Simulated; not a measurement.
# OsK2Zn6H4, r2SCAN: a self-consistent calculation at fixed positions

Program: an electronic-structure code (development build), plane waves with its own PAW datasets. The cell is a known structure type with other elements put in, at an estimated volume. It was generated, and needn't be a real material.

## Input

Lengths are in Å, energies in eV and positions fractional. Keys for the starting density, mixing and convergence are left out.

```yaml
crystal:
  lattice:
    - [0.0, 6.09596709, 0.0]
    - [6.09596709, 0.0, 0.0]
    - [3.04798355, 3.04798355, -5.13872492]
  atoms:
    - { symbol: Os, position: [0.5, 0.5, 0.0] }
    - { symbol: K, position: [0.25, 0.75, 0.5] }
    - { symbol: K, position: [0.75, 0.25, 0.5] }
    - { symbol: Zn, position: [0.3147, 0.3147, 0.3706] }
    - { symbol: Zn, position: [0.6853, 0.6853, 0.6294] }
    - { symbol: Zn, position: [0.752, 0.752, 0.0] }
    - { symbol: Zn, position: [0.752, 0.248, 0.0] }
    - { symbol: Zn, position: [0.248, 0.248, 0.0] }
    - { symbol: Zn, position: [0.248, 0.752, 0.0] }
    - { symbol: H, position: [0.874797, 0.874797, 0.0] }
    - { symbol: H, position: [0.874797, 0.125203, 0.0] }
    - { symbol: H, position: [0.125203, 0.125203, 0.0] }
    - { symbol: H, position: [0.125203, 0.874797, 0.0] }
kpoints:
  mp_grid: { grid: [4, 4, 4], shift: [0.0, 0.0, 0.5] }
magnetization:
  spin_polarized: false
scf:
  occupations: { method: gaussian, width: 0.2879 }
  lower_state_search: "off"
hamiltonian:
  pseudopotentials: { kind: paw }
  xc: r2scan
basis:
  ecutwfc: 500
```

## Result

- Free energy: -34473.4459 eV per cell, -2651.8035 eV per atom (its zero depends on the PAW datasets)
- Energy extrapolated to zero smearing: -34473.4106 eV per cell
- Valence electrons: 110
- k-points at the start of the run: 11
- Spin: not polarised

Electrons near each atom are the smooth valence density's integral over a sphere (radii in Å: Os 1.40, K 1.40, Zn 1.40, H 0.66). The spheres may overlap, only waves up to 11 Å⁻¹ are summed, and the values aren't ionic charges.

| Atom | Electrons |
|---|---|
| Os 1 | 16.73 |
| K 2 | 7.94 |
| K 3 | 7.94 |
| Zn 4 | 12.41 |
| Zn 5 | 12.41 |
| Zn 6 | 12.25 |
| Zn 7 | 12.25 |
| Zn 8 | 12.25 |
| Zn 9 | 12.25 |
| H 10 | 1.15 |
| H 11 | 1.15 |
| H 12 | 1.15 |
| H 13 | 1.15 |

Long-wave Fourier components of the smooth valence density, as its integral over the cell times exp(-iG·r), in electrons:

| h k l | d, Å | Re | Im |
|---|---|---|---|
| 0 1 0 | 5.243 | -18.6 | 0.00 |
| 0 1 1 | 5.243 | -18.6 | 0.00 |
| 1 0 0 | 5.243 | -18.6 | 0.00 |
| 1 0 1 | 5.243 | -18.6 | 0.00 |
| 0 0 1 | 5.139 | 30.0 | 0.00 |
| 1 1 1 | 4.311 | 20.9 | 0.00 |
| 1 -1 0 | 4.311 | 20.9 | 0.00 |
| 1 1 0 | 3.303 | 10.4 | 0.00 |
| 1 1 2 | 3.303 | 10.4 | 0.00 |
| 1 -1 1 | 3.303 | 10.4 | 0.00 |
| 1 -1 -1 | 3.303 | 10.4 | 0.00 |
| 0 2 1 | 3.048 | 2.67 | 0.00 |
| 2 0 1 | 3.048 | 2.67 | 0.00 |
| 0 1 2 | 2.986 | 9.11 | 0.00 |

This state isn't known to be the ground state.
